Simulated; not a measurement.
# Li2Mn4O8, a composed functional: a self-consistent calculation at fixed positions

Program: an electronic-structure code (development build), plane waves with its own PAW datasets. The cell matches entry 1513996 of the Crystallography Open Database, at 0.970 times its volume per atom.

## Input

Lengths are in Å, energies in eV and positions fractional. Keys for the starting density, mixing and convergence are left out.

```yaml
crystal:
  lattice:
    - [0.0, 4.08025329, 4.08025329]
    - [4.08025329, 0.0, 4.08025329]
    - [4.08025329, 4.08025329, 0.0]
  atoms:
    - { symbol: Li, position: [0.125, 0.125, 0.125] }
    - { symbol: Li, position: [0.875, 0.875, 0.875] }
    - { symbol: Mn, position: [0.5, 0.5, 0.5] }
    - { symbol: Mn, position: [0.0, 0.5, 0.5] }
    - { symbol: Mn, position: [0.5, 0.5, 0.0] }
    - { symbol: Mn, position: [0.5, 0.0, 0.5] }
    - { symbol: O, position: [0.263, 0.263, 0.263] }
    - { symbol: O, position: [0.289, 0.737, 0.737] }
    - { symbol: O, position: [0.263, 0.263, 0.711] }
    - { symbol: O, position: [0.737, 0.289, 0.737] }
    - { symbol: O, position: [0.711, 0.263, 0.263] }
    - { symbol: O, position: [0.737, 0.737, 0.737] }
    - { symbol: O, position: [0.263, 0.711, 0.263] }
    - { symbol: O, position: [0.737, 0.737, 0.289] }
kpoints:
  mp_grid: { grid: [4, 4, 4], shift: [0.0, 0.0, 0.0] }
magnetization:
  spin_polarized: false
scf:
  occupations: { method: fermi_dirac, width: 0.1189 }
  lower_state_search: "off"
hamiltonian:
  pseudopotentials: { kind: paw }
  xc: { exchange: r2scan, correlation: pbe }
basis:
  ecutwfc: 500
```

## Result

- Free energy: -20575.6360 eV per cell, -1469.6883 eV per atom (its zero depends on the PAW datasets)
- Energy extrapolated to zero smearing: -20575.1161 eV per cell
- Valence electrons: 114
- k-points at the start of the run: 8
- Spin: not polarised

Electrons near each atom are the smooth valence density's integral over a sphere (radii in Å: Li 1.40, Mn 1.40, O 0.95). The spheres may overlap, only waves up to 11 Å⁻¹ are summed, and the values aren't ionic charges.

| Atom | Electrons |
|---|---|
| Li 1 | 3.63 |
| Li 2 | 3.63 |
| Mn 3 | 15.61 |
| Mn 4 | 15.61 |
| Mn 5 | 15.61 |
| Mn 6 | 15.61 |
| O 7 | 5.76 |
| O 8 | 5.76 |
| O 9 | 5.76 |
| O 10 | 5.76 |
| O 11 | 5.76 |
| O 12 | 5.76 |
| O 13 | 5.76 |
| O 14 | 5.76 |

Long-wave Fourier components of the smooth valence density, as its integral over the cell times exp(-iG·r), in electrons:

| h k l | d, Å | Re | Im |
|---|---|---|---|
| 0 0 1 | 4.712 | -26.9 | 0.00 |
| 0 1 0 | 4.712 | -26.9 | 0.00 |
| 1 0 0 | 4.712 | -26.9 | 0.00 |
| 1 1 1 | 4.712 | 26.9 | 0.00 |
| 0 1 -1 | 2.885 | 4.63 | 0.00 |
| 1 0 -1 | 2.885 | 4.63 | 0.00 |
| 1 1 2 | 2.885 | -4.63 | 0.00 |
| 1 2 1 | 2.885 | -4.63 | 0.00 |
| 1 -1 0 | 2.885 | 4.63 | 0.00 |
| 2 1 1 | 2.885 | -4.63 | 0.00 |
| 0 1 2 | 2.461 | -19.0 | 0.00 |
| 0 2 1 | 2.461 | -19.0 | 0.00 |
| 1 0 2 | 2.461 | -19.0 | 0.00 |
| 1 1 -1 | 2.461 | 19.0 | 0.00 |

This state isn't known to be the ground state.
